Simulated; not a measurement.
# Fe6Ge6Li, a composed functional: a self-consistent calculation at fixed positions

Program: an electronic-structure code (development build), plane waves with its own PAW datasets. The cell is a known structure type with other elements put in, at an estimated volume. It was generated, and needn't be a real material.

## Input

Lengths are in Å, energies in eV and positions fractional. Keys for the starting density, mixing and convergence are left out.

```yaml
crystal:
  lattice:
    - [5.05687214, 0.0, 0.0]
    - [-2.52843607, 4.37938328, 0.0]
    - [0.0, 0.0, 7.74258352]
  atoms:
    - { symbol: Fe, position: [0.5, 0.0, 0.2498] }
    - { symbol: Fe, position: [0.5, 0.5, 0.2498] }
    - { symbol: Fe, position: [0.0, 0.5, 0.2498] }
    - { symbol: Fe, position: [0.0, 0.5, 0.7502] }
    - { symbol: Fe, position: [0.5, 0.5, 0.7502] }
    - { symbol: Fe, position: [0.5, 0.0, 0.7502] }
    - { symbol: Ge, position: [0.0, 0.0, 0.3343] }
    - { symbol: Ge, position: [0.0, 0.0, 0.6657] }
    - { symbol: Ge, position: [0.3333, 0.6667, 0.5] }
    - { symbol: Ge, position: [0.6666, 0.3333, 0.5] }
    - { symbol: Li, position: [0.0, 0.0, 0.0] }
    - { symbol: Ge, position: [0.3333, 0.6667, 0.0] }
    - { symbol: Ge, position: [0.6666, 0.3333, 0.0] }
kpoints:
  mp_grid: { grid: [4, 4, 3], shift: [0.0, 0.0, 0.0] }
magnetization:
  spin_polarized: false
scf:
  occupations: { method: fermi_dirac }
  lower_state_search: "off"
hamiltonian:
  pseudopotentials: { kind: paw }
  xc: { exchange: r2scan, correlation: pbesol }
basis:
  ecutwfc: 500
```

## Result

- Free energy: -52991.5315 eV per cell, -4076.2717 eV per atom (its zero depends on the PAW datasets)
- Energy extrapolated to zero smearing: -52991.2402 eV per cell
- Valence electrons: 183
- k-points at the start of the run: 14
- Spin: not polarised

Electrons near each atom are the smooth valence density's integral over a sphere (radii in Å: Fe 1.40, Ge 1.40, Li 1.40). The spheres may overlap, only waves up to 11 Å⁻¹ are summed, and the values aren't ionic charges.

| Atom | Electrons |
|---|---|
| Fe 1 | 16.21 |
| Fe 2 | 16.21 |
| Fe 3 | 16.21 |
| Fe 4 | 16.21 |
| Fe 5 | 16.21 |
| Fe 6 | 16.21 |
| Ge 7 | 13.17 |
| Ge 8 | 13.17 |
| Ge 9 | 13.40 |
| Ge 10 | 13.40 |
| Li 11 | 2.73 |
| Ge 12 | 13.37 |
| Ge 13 | 13.37 |

Long-wave Fourier components of the smooth valence density, as its integral over the cell times exp(-iG·r), in electrons:

| h k l | d, Å | Re | Im |
|---|---|---|---|
| 0 0 1 | 7.743 | -10.4 | 0.00 |
| 0 1 0 | 4.379 | -24.8 | 0.00 |
| 1 0 0 | 4.379 | -24.8 | -0.01 |
| 1 -1 0 | 4.379 | -24.8 | -0.01 |
| 0 0 2 | 3.871 | -42.8 | 0.00 |
| 0 1 1 | 3.812 | -9.00 | 0.00 |
| 0 1 -1 | 3.812 | -9.00 | 0.00 |
| 1 0 1 | 3.812 | -9.00 | 0.00 |
| 1 0 -1 | 3.812 | -9.00 | 0.00 |
| 1 -1 1 | 3.812 | -9.00 | 0.00 |
| 1 -1 -1 | 3.812 | -9.00 | 0.00 |
| 0 1 2 | 2.901 | -3.91 | 0.00 |
| 0 1 -2 | 2.901 | -3.91 | 0.00 |
| 1 0 2 | 2.901 | -3.92 | -0.01 |

This state isn't known to be the ground state.
